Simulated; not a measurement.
# B4Pd4Ir4, BLYP: a self-consistent calculation at fixed positions

Program: an electronic-structure code (development build), plane waves with its own PAW datasets. The cell is strained, with displaced atoms. It was generated, and needn't be a real material.

## Input

Lengths are in Å, energies in eV and positions fractional. Keys for the starting density, mixing and convergence are left out.

```yaml
crystal:
  lattice:
    - [-0.087141, 4.417942, 3.380994]
    - [0.270725, -4.364166, 3.309755]
    - [5.015696, -0.233566, -3.204921]
  atoms:
    - { symbol: B, position: [0.708793, 0.302986, 0.983402] }
    - { symbol: B, position: [0.384931, 0.747322, 0.04007] }
    - { symbol: B, position: [0.52161, 0.618483, 0.54687] }
    - { symbol: B, position: [0.044653, 0.980841, 0.439361] }
    - { symbol: Pd, position: [0.871394, 0.526963, 0.745516] }
    - { symbol: Pd, position: [0.808792, 0.151524, 0.303542] }
    - { symbol: Pd, position: [0.886816, 0.038881, 0.767608] }
    - { symbol: Pd, position: [0.329545, 0.111531, 0.253641] }
    - { symbol: Ir, position: [0.630809, 0.566648, 0.26847] }
    - { symbol: Ir, position: [0.357781, 0.383625, 0.706382] }
    - { symbol: Ir, position: [0.155468, 0.600862, 0.219992] }
    - { symbol: Ir, position: [0.367748, 0.917456, 0.747241] }
kpoints:
  mp_grid: { grid: [4, 4, 4], shift: [0.5, 0.0, 0.0] }
magnetization:
  spin_polarized: false
scf:
  occupations: { method: fermi_dirac }
hamiltonian:
  pseudopotentials: { kind: paw }
  xc: blyp
basis:
  ecutwfc: 420
```

## Result

- Free energy: -76418.4343 eV per cell, -6368.2029 eV per atom (its zero depends on the PAW datasets)
- Energy extrapolated to zero smearing: -76418.3420 eV per cell
- Valence electrons: 152
- k-points at the start of the run: 32
- Spin: not polarised

Electrons near each atom are the smooth valence density's integral over a sphere (radii in Å: B 1.15, Pd 1.40, Ir 1.40). The spheres may overlap, only waves up to 11 Å⁻¹ are summed, and the values aren't ionic charges.

| Atom | Electrons |
|---|---|
| B 1 | 3.16 |
| B 2 | 3.15 |
| B 3 | 3.58 |
| B 4 | 3.28 |
| Pd 5 | 17.63 |
| Pd 6 | 17.80 |
| Pd 7 | 17.42 |
| Pd 8 | 17.60 |
| Ir 9 | 16.44 |
| Ir 10 | 16.37 |
| Ir 11 | 16.30 |
| Ir 12 | 16.26 |

Long-wave Fourier components of the smooth valence density, as its integral over the cell times exp(-iG·r), in electrons:

| h k l | d, Å | Re | Im |
|---|---|---|---|
| 0 0 1 | 5.089 | -6.97 | 0.12 |
| 0 1 0 | 4.864 | -1.96 | -9.89 |
| 1 0 -1 | 4.755 | 4.73 | -9.81 |
| 1 0 0 | 4.735 | -1.63 | -0.09 |
| 0 1 -1 | 4.507 | 3.91 | 1.67 |
| 1 -1 0 | 4.380 | -4.05 | -4.11 |
| 1 -1 -1 | 3.462 | -6.54 | -5.39 |
| 1 1 -1 | 3.341 | -3.01 | 6.61 |
| 1 -1 1 | 3.193 | -8.34 | 3.10 |
| 0 1 1 | 2.981 | -4.22 | 6.33 |
| 1 0 -2 | 2.874 | 13.9 | -4.86 |
| 1 1 0 | 2.868 | 6.54 | -4.39 |
| 1 0 1 | 2.861 | -0.79 | 3.92 |
| 0 1 -2 | 2.738 | -6.05 | -5.09 |

This state isn't known to be the ground state.
